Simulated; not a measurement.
# Hg3I3Sn2H2Pt2, PBE: a self-consistent calculation at fixed positions

Program: an electronic-structure code (development build), plane waves with its own PAW datasets. The cell is a stack of two films. It was generated, and needn't be a real material.

## Input

Lengths are in Å, energies in eV and positions fractional. Keys for the starting density, mixing and convergence are left out.

```yaml
crystal:
  lattice:
    - [4.363656, -0.083926, 0.030709]
    - [-1.243154, 4.089593, 0.022041]
    - [0.126195, 0.133848, 18.341876]
  atoms:
    - { symbol: Hg, position: [0.507567, 0.879611, 0.144807] }
    - { symbol: Hg, position: [0.21766, 0.121109, 0.359193] }
    - { symbol: Hg, position: [0.881903, 0.508612, 0.59098] }
    - { symbol: I, position: [0.892136, 0.554951, 0.099106] }
    - { symbol: I, position: [0.563587, 0.885087, 0.314098] }
    - { symbol: I, position: [0.148734, 0.119505, 0.536823] }
    - { symbol: Sn, position: [0.524013, 0.534221, 0.807293] }
    - { symbol: Sn, position: [0.999786, 0.998884, 0.961663] }
    - { symbol: H, position: [0.047487, 0.013695, 0.804889] }
    - { symbol: H, position: [0.530351, 0.446336, 0.973165] }
    - { symbol: Pt, position: [0.50787, 0.958883, 0.736752] }
    - { symbol: Pt, position: [0.052697, 0.56336, 0.870048] }
kpoints:
  mp_grid: { grid: [4, 5, 1], shift: [0.5, 0.5, 0.5] }
magnetization:
  spin_polarized: false
scf:
  occupations: { method: fermi_dirac }
  lower_state_search: "off"
hamiltonian:
  pseudopotentials: { kind: paw }
  xc: pbe
basis:
  ecutwfc: 420
```

## Result

- Free energy: -101095.8265 eV per cell, -8424.6522 eV per atom (its zero depends on the PAW datasets)
- Energy extrapolated to zero smearing: -101095.7124 eV per cell
- Valence electrons: 177
- k-points at the start of the run: 10
- Spin: not polarised

Electrons near each atom are the smooth valence density's integral over a sphere (radii in Å: Hg 1.40, I 1.40, Sn 1.40, H 0.66, Pt 1.40). The spheres may overlap, only waves up to 11 Å⁻¹ are summed, and the values aren't ionic charges.

| Atom | Electrons |
|---|---|
| Hg 1 | 18.67 |
| Hg 2 | 18.92 |
| Hg 3 | 18.65 |
| I 4 | 15.15 |
| I 5 | 15.45 |
| I 6 | 15.19 |
| Sn 7 | 12.80 |
| Sn 8 | 12.13 |
| H 9 | 0.48 |
| H 10 | 0.52 |
| Pt 11 | 17.01 |
| Pt 12 | 17.15 |

Long-wave Fourier components of the smooth valence density, as its integral over the cell times exp(-iG·r), in electrons:

| h k l | d, Å | Re | Im |
|---|---|---|---|
| 0 0 1 | 18.339 | 3.98 | 6.46 |
| 0 0 2 | 9.169 | -8.17 | 1.98 |
| 0 0 3 | 6.113 | -9.70 | -0.34 |
| 0 0 4 | 4.585 | -34.9 | -41.5 |
| 1 0 0 | 4.150 | 4.05 | -3.53 |
| 0 1 0 | 4.065 | 14.4 | 15.3 |
| 1 0 1 | 4.063 | -3.90 | 24.8 |
| 1 0 -1 | 4.032 | 3.94 | 1.13 |
| 0 1 1 | 3.981 | -10.8 | -2.73 |
| 0 1 -1 | 3.956 | -15.5 | 51.3 |
| 1 0 2 | 3.806 | 77.8 | -3.78 |
| 1 0 -2 | 3.756 | 24.1 | -3.90 |
| 0 1 2 | 3.737 | -0.97 | -5.96 |
| 0 1 -2 | 3.695 | -19.0 | -27.7 |

This state isn't known to be the ground state.
